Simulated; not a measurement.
# YRu2Ge2, HSE06: a self-consistent calculation at fixed positions

Program: an electronic-structure code (development build), plane waves with its own PAW datasets. The cell is a known structure type with other elements put in, at an estimated volume. It was generated, and needn't be a real material.

## Input

Lengths are in Å, energies in eV and positions fractional. Keys for the starting density, mixing and convergence are left out.

```yaml
crystal:
  lattice:
    - [0.0, 4.230713, 0.0]
    - [4.230713, 0.0, 0.0]
    - [2.115356, 2.115356, -4.854625]
  atoms:
    - { symbol: "Y", position: [0.0, 0.0, 0.0] }
    - { symbol: Ru, position: [0.75, 0.25, 0.5] }
    - { symbol: Ru, position: [0.25, 0.75, 0.5] }
    - { symbol: Ge, position: [0.375, 0.375, 0.25] }
    - { symbol: Ge, position: [0.625, 0.625, 0.75] }
kpoints:
  mp_grid: { grid: [3, 3, 3], shift: [0, 0, 0] }
magnetization:
  spin_polarized: false
scf:
  occupations: { method: fermi_dirac, width: 0.0492 }
hamiltonian:
  pseudopotentials: { kind: paw }
  xc: hse06
basis:
  ecutwfc: 420
```

## Result

The hybrid ran on the mesh above. Its free energy and density were then corrected to a 5×5×4 mesh, by adding the change that a PBE run showed between the two meshes.

- Free energy: -24207.3198 eV per cell, -4841.4640 eV per atom (its zero depends on the PAW datasets)
- Valence electrons: 71
- k-points at the start of the run: 6
- Spin: not polarised

Electrons near each atom are the smooth valence density's integral over a sphere (radii in Å: Y 1.40, Ru 1.40, Ge 1.40). The spheres may overlap, only waves up to 11 Å⁻¹ are summed, and the values aren't ionic charges.

| Atom | Electrons |
|---|---|
| Y 1 | 8.78 |
| Ru 2 | 15.46 |
| Ru 3 | 15.46 |
| Ge 4 | 13.54 |
| Ge 5 | 13.54 |

Long-wave Fourier components of the smooth valence density, as its integral over the cell times exp(-iG·r), in electrons:

| h k l | d, Å | Re | Im |
|---|---|---|---|
| 0 0 1 | 4.855 | -18.4 | 0.00 |
| 0 1 0 | 3.878 | -8.82 | 0.00 |
| 0 1 1 | 3.878 | -8.82 | 0.00 |
| 1 0 0 | 3.878 | -8.82 | 0.00 |
| 1 0 1 | 3.878 | -8.82 | 0.00 |
| 1 1 1 | 2.992 | 5.15 | 0.00 |
| 1 -1 0 | 2.992 | 5.14 | 0.00 |
| 0 1 2 | 2.571 | 16.7 | 0.00 |
| 0 1 -1 | 2.571 | 16.7 | 0.00 |
| 1 0 2 | 2.571 | 16.7 | 0.00 |
| 1 0 -1 | 2.571 | 16.7 | 0.00 |
| 1 1 0 | 2.547 | 20.5 | 0.00 |
| 1 1 2 | 2.547 | 20.5 | 0.00 |
| 1 -1 1 | 2.547 | 20.5 | 0.00 |

This state isn't known to be the ground state.
